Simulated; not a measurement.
# Ge8Li8, a composed functional: a self-consistent calculation at fixed positions

Program: an electronic-structure code (development build), plane waves with its own PAW datasets. The cell is a slab in vacuum. It was generated, and needn't be a real material.

## Input

Lengths are in Å, energies in eV and positions fractional. Keys for the starting density, mixing and convergence are left out.

```yaml
crystal:
  lattice:
    - [5.65275, 0.0, 0.0]
    - [-0.030372, -9.544495, 0.0]
    - [0.0, 0.0, 12.271977]
  atoms:
    - { symbol: Ge, position: [0.604645, 0.9652, 0.08713] }
    - { symbol: Ge, position: [0.342133, 0.856117, 0.229834] }
    - { symbol: Ge, position: [0.097426, 0.062342, 0.296716] }
    - { symbol: Ge, position: [0.854904, 0.1358, 0.146881] }
    - { symbol: Ge, position: [0.866649, 0.543442, 0.299678] }
    - { symbol: Ge, position: [0.128117, 0.635905, 0.15507] }
    - { symbol: Ge, position: [0.364224, 0.430503, 0.086271] }
    - { symbol: Ge, position: [0.636916, 0.363614, 0.225926] }
    - { symbol: Li, position: [0.06916, 0.898241, 0.047942] }
    - { symbol: Li, position: [0.818826, 0.836671, 0.286221] }
    - { symbol: Li, position: [0.573488, 0.114214, 0.332449] }
    - { symbol: Li, position: [0.321199, 0.194545, 0.102293] }
    - { symbol: Li, position: [0.441414, 0.633887, 0.317864] }
    - { symbol: Li, position: [0.677508, 0.673409, 0.1115] }
    - { symbol: Li, position: [0.936096, 0.39075, 0.051455] }
    - { symbol: Li, position: [0.183478, 0.300734, 0.291714] }
kpoints:
  mp_grid: { grid: [3, 2, 1], shift: [0.5, 0.5, 0.0] }
magnetization:
  spin_polarized: false
scf:
  occupations: { method: gaussian, width: 0.0104 }
  lower_state_search: "off"
hamiltonian:
  pseudopotentials: { kind: paw }
  xc: { exchange: pbe, correlation: lyp }
basis:
  ecutwfc: 420
```

## Result

- Free energy: -35997.9358 eV per cell, -2249.8710 eV per atom (its zero depends on the PAW datasets)
- Energy extrapolated to zero smearing: -35997.9358 eV per cell
- Valence electrons: 136
- k-points at the start of the run: 3
- Spin: not polarised

Electrons near each atom are the smooth valence density's integral over a sphere (radii in Å: Ge 1.40, Li 1.40). The spheres may overlap, only waves up to 11 Å⁻¹ are summed, and the values aren't ionic charges.

| Atom | Electrons |
|---|---|
| Ge 1 | 13.02 |
| Ge 2 | 13.03 |
| Ge 3 | 13.01 |
| Ge 4 | 13.14 |
| Ge 5 | 13.01 |
| Ge 6 | 13.03 |
| Ge 7 | 13.02 |
| Ge 8 | 13.10 |
| Li 9 | 2.51 |
| Li 10 | 2.60 |
| Li 11 | 2.52 |
| Li 12 | 2.82 |
| Li 13 | 2.72 |
| Li 14 | 2.61 |
| Li 15 | 2.62 |
| Li 16 | 2.73 |

Long-wave Fourier components of the smooth valence density, as its integral over the cell times exp(-iG·r), in electrons:

| h k l | d, Å | Re | Im |
|---|---|---|---|
| 0 0 1 | 12.272 | 40.8 | -105 |
| 0 1 0 | 9.544 | 0.50 | -4.13 |
| 0 1 1 | 7.534 | -1.31 | -2.52 |
| 0 1 -1 | 7.534 | 2.80 | -2.85 |
| 0 0 2 | 6.136 | -43.7 | -40.3 |
| 1 0 0 | 5.653 | 1.68 | 0.29 |
| 0 1 2 | 5.161 | -0.82 | -2.25 |
| 0 1 -2 | 5.161 | 3.44 | -1.58 |
| 1 0 1 | 5.134 | -8.79 | -6.32 |
| 1 0 -1 | 5.134 | -10.2 | 3.24 |
| 1 -1 0 | 4.870 | -12.6 | -0.74 |
| 1 1 0 | 4.857 | 12.4 | 0.85 |
| 0 2 0 | 4.772 | 24.4 | -0.80 |
| 1 -1 1 | 4.527 | -14.2 | 29.2 |

This state isn't known to be the ground state.
